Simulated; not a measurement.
# VB2, a composed functional: a self-consistent calculation at fixed positions

Program: an electronic-structure code (development build), plane waves with its own PAW datasets. The cell is a crystal's, with a point defect. It was generated, and needn't be a real material.

## Input

Lengths are in Å, energies in eV and positions fractional. Keys for the starting density, mixing and convergence are left out.

```yaml
crystal:
  lattice:
    - [2.906019, 0.002451, 0.00423]
    - [-1.450887, 2.528215, -0.000837]
    - [0.004506, 0.001571, 3.102483]
  atoms:
    - { symbol: V, position: [0.976954, 0.009819, 0.02133] }
    - { symbol: B, position: [0.332603, 0.650115, 0.480845] }
    - { symbol: B, position: [0.673487, 0.338934, 0.489786] }
kpoints:
  mp_grid: { grid: [7, 7, 6], shift: [0.0, 0.0, 0.0] }
magnetization:
  spin_polarized: false
scf:
  occupations: { method: tetrahedron }
  lower_state_search: "off"
hamiltonian:
  pseudopotentials: { kind: paw }
  xc:
    exchange: { pbe: { weight: 1.0, kappa: 1.222, mu: 0.245 } }
    correlation: { pbe: { weight: 1.0, beta: 0.0573 } }
basis:
  ecutwfc: 420
```

## Result

- Free energy: -3243.1595 eV per cell, -1081.0532 eV per atom (its zero depends on the PAW datasets)
- Valence electrons: 19
- k-points at the start of the run: 148
- Spin: not polarised

Electrons near each atom are the smooth valence density's integral over a sphere (radii in Å: V 1.40, B 1.15). The spheres may overlap, only waves up to 11 Å⁻¹ are summed, and the values aren't ionic charges.

| Atom | Electrons |
|---|---|
| V 1 | 13.01 |
| B 2 | 3.73 |
| B 3 | 3.73 |

Long-wave Fourier components of the smooth valence density, as the integral over the cell of the density times exp(-iG·r), in electrons:

| h k l | d, Å | Re | Im |
|---|---|---|---|
| 0 0 1 | 3.103 | 5.52 | -1.47 |
| 0 1 0 | 2.529 | 6.03 | -0.50 |
| 1 0 0 | 2.522 | 6.14 | 1.08 |
| 1 -1 0 | 2.518 | 6.10 | 1.56 |
| 0 1 1 | 1.961 | 6.08 | -0.99 |
| 1 0 1 | 1.960 | 6.03 | 0.09 |
| 0 1 -1 | 1.960 | 6.12 | 0.37 |
| 1 -1 1 | 1.957 | 6.03 | 0.41 |
| 1 0 -1 | 1.954 | 5.83 | 1.45 |
| 1 -1 -1 | 1.953 | 5.63 | 1.77 |
| 0 0 2 | 1.551 | 4.07 | -0.94 |
| 1 1 0 | 1.460 | 3.55 | 0.29 |
| 1 -2 0 | 1.458 | 3.41 | 0.90 |
| 2 -1 0 | 1.453 | 3.27 | 1.17 |

This state isn't known to be the ground state.
